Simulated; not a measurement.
# Li16Cl15S, PBE: a self-consistent calculation at fixed positions

Program: an electronic-structure code (development build), plane waves with its own PAW datasets. The cell is a crystal's, with a point defect. It was generated, and needn't be a real material.

## Input

Lengths are in Å, energies in eV and positions fractional. Keys for the starting density, mixing and convergence are left out.

```yaml
crystal:
  lattice:
    - [-5.1056166, 5.1056166, 5.1056166]
    - [5.1056166, -5.1056166, 5.1056166]
    - [5.1056166, 5.1056166, -5.1056166]
  atoms:
    - { symbol: Li, position: [0.991087341, 0.991087341, 0.0] }
    - { symbol: Li, position: [0.991087341, 0.25, 0.741087341] }
    - { symbol: Li, position: [0.0, 0.5, 0.5] }
    - { symbol: Li, position: [0.0, 0.75, 0.25] }
    - { symbol: Li, position: [0.25, 0.991087341, 0.741087341] }
    - { symbol: Li, position: [0.25, 0.25, 0.5] }
    - { symbol: Li, position: [0.25, 0.508912659, 0.258912659] }
    - { symbol: Li, position: [0.25, 0.75, 0.0] }
    - { symbol: Li, position: [0.5, 0.0, 0.5] }
    - { symbol: Li, position: [0.508912659, 0.25, 0.258912659] }
    - { symbol: Li, position: [0.508912659, 0.508912659, 0.0] }
    - { symbol: Li, position: [0.5, 0.75, 0.75] }
    - { symbol: Li, position: [0.75, 0.0, 0.25] }
    - { symbol: Li, position: [0.75, 0.25, 0.0] }
    - { symbol: Li, position: [0.75, 0.5, 0.75] }
    - { symbol: Li, position: [0.75, 0.75, 0.5] }
    - { symbol: Cl, position: [0.5, 0.5, 0.5] }
    - { symbol: Cl, position: [0.5, 0.75, 0.25] }
    - { symbol: Cl, position: [0.5, 0.0, 0.0] }
    - { symbol: Cl, position: [0.5, 0.25, 0.75] }
    - { symbol: Cl, position: [0.75, 0.5, 0.25] }
    - { symbol: Cl, position: [0.75, 0.75, 0.0] }
    - { symbol: Cl, position: [0.75, 0.0, 0.75] }
    - { symbol: Cl, position: [0.75, 0.25, 0.5] }
    - { symbol: Cl, position: [0.0, 0.5, 0.0] }
    - { symbol: Cl, position: [0.0, 0.75, 0.75] }
    - { symbol: Cl, position: [0.0, 0.0, 0.5] }
    - { symbol: Cl, position: [0.0, 0.25, 0.25] }
    - { symbol: Cl, position: [0.25, 0.5, 0.75] }
    - { symbol: Cl, position: [0.25, 0.75, 0.5] }
    - { symbol: Cl, position: [0.25, 0.0, 0.25] }
    - { symbol: S, position: [0.25, 0.25, 0.0], spin: 1.0 }
kpoints:
  mp_grid: { grid: [3, 3, 3], shift: [0.5, 0.5, 0.5] }
magnetization:
  spin_polarized: true
scf:
  occupations: { method: gaussian, width: 0.0429 }
hamiltonian:
  pseudopotentials: { kind: paw }
  xc: pbe
basis:
  ecutwfc: 420
```

## Result

- Free energy: -20424.4714 eV per cell, -638.2647 eV per atom (its zero depends on the PAW datasets)
- Energy extrapolated to zero smearing: -20424.4714 eV per cell
- Valence electrons: 159
- k-points at the start of the run: 14 (the crystal's symmetry wasn't imposed)
- Spin: collinear
- Total spin moment of the cell: about 1.0 μB

Electrons near each atom are the smooth valence density's integral over a sphere (radii in Å: Li 1.40, Cl 1.28, S 1.32). The spheres may overlap, only waves up to 11 Å⁻¹ are summed, and the values aren't ionic charges. The spin moments are the program's own, from other spheres that don't overlap.

| Atom | Electrons | Spin moment, μB |
|---|---|---|
| Li 1 | 2.71 | 0.00 |
| Li 2 | 2.71 | 0.00 |
| Li 3 | 2.67 | 0.00 |
| Li 4 | 2.67 | 0.00 |
| Li 5 | 2.69 | 0.01 |
| Li 6 | 2.67 | 0.00 |
| Li 7 | 2.69 | 0.01 |
| Li 8 | 2.67 | 0.00 |
| Li 9 | 2.67 | 0.00 |
| Li 10 | 2.71 | 0.00 |
| Li 11 | 2.71 | 0.00 |
| Li 12 | 2.67 | 0.00 |
| Li 13 | 2.67 | 0.00 |
| Li 14 | 2.67 | 0.00 |
| Li 15 | 2.67 | 0.00 |
| Li 16 | 2.67 | 0.00 |
| Cl 17 | 6.27 | 0.01 |
| Cl 18 | 6.27 | 0.01 |
| Cl 19 | 6.27 | 0.01 |
| Cl 20 | 6.27 | 0.01 |
| Cl 21 | 6.28 | 0.00 |
| Cl 22 | 6.29 | 0.00 |
| Cl 23 | 6.28 | 0.00 |
| Cl 24 | 6.29 | 0.00 |
| Cl 25 | 6.27 | 0.01 |
| Cl 26 | 6.27 | 0.01 |
| Cl 27 | 6.27 | 0.01 |
| Cl 28 | 6.27 | 0.01 |
| Cl 29 | 6.28 | 0.00 |
| Cl 30 | 6.29 | 0.00 |
| Cl 31 | 6.28 | 0.00 |
| S 32 | 5.13 | 0.58 |

Long-wave Fourier components of the smooth valence density, as its integral over the cell times exp(-iG·r), in electrons:

| h k l | d, Å | Re | Im |
|---|---|---|---|
| 0 0 1 | 7.220 | -1.53 | 0.00 |
| 0 1 0 | 7.220 | 0.00 | 1.53 |
| 0 1 -1 | 7.220 | 0.00 | 1.55 |
| 1 0 0 | 7.220 | 0.00 | 1.55 |
| 1 0 -1 | 7.220 | 0.00 | 1.53 |
| 1 -1 0 | 7.220 | -1.53 | 0.00 |
| 1 1 -1 | 5.106 | 1.06 | 0.00 |
| 1 -1 1 | 5.106 | -1.06 | 0.00 |
| 1 -1 -1 | 5.106 | -0.79 | 0.00 |
| 0 1 1 | 4.169 | 0.00 | 1.33 |
| 0 1 -2 | 4.169 | 0.00 | 1.46 |
| 0 2 -1 | 4.169 | 1.47 | 0.00 |
| 1 0 1 | 4.169 | 0.00 | 1.46 |
| 1 0 -2 | 4.169 | 0.00 | 1.33 |

This state isn't known to be the ground state.
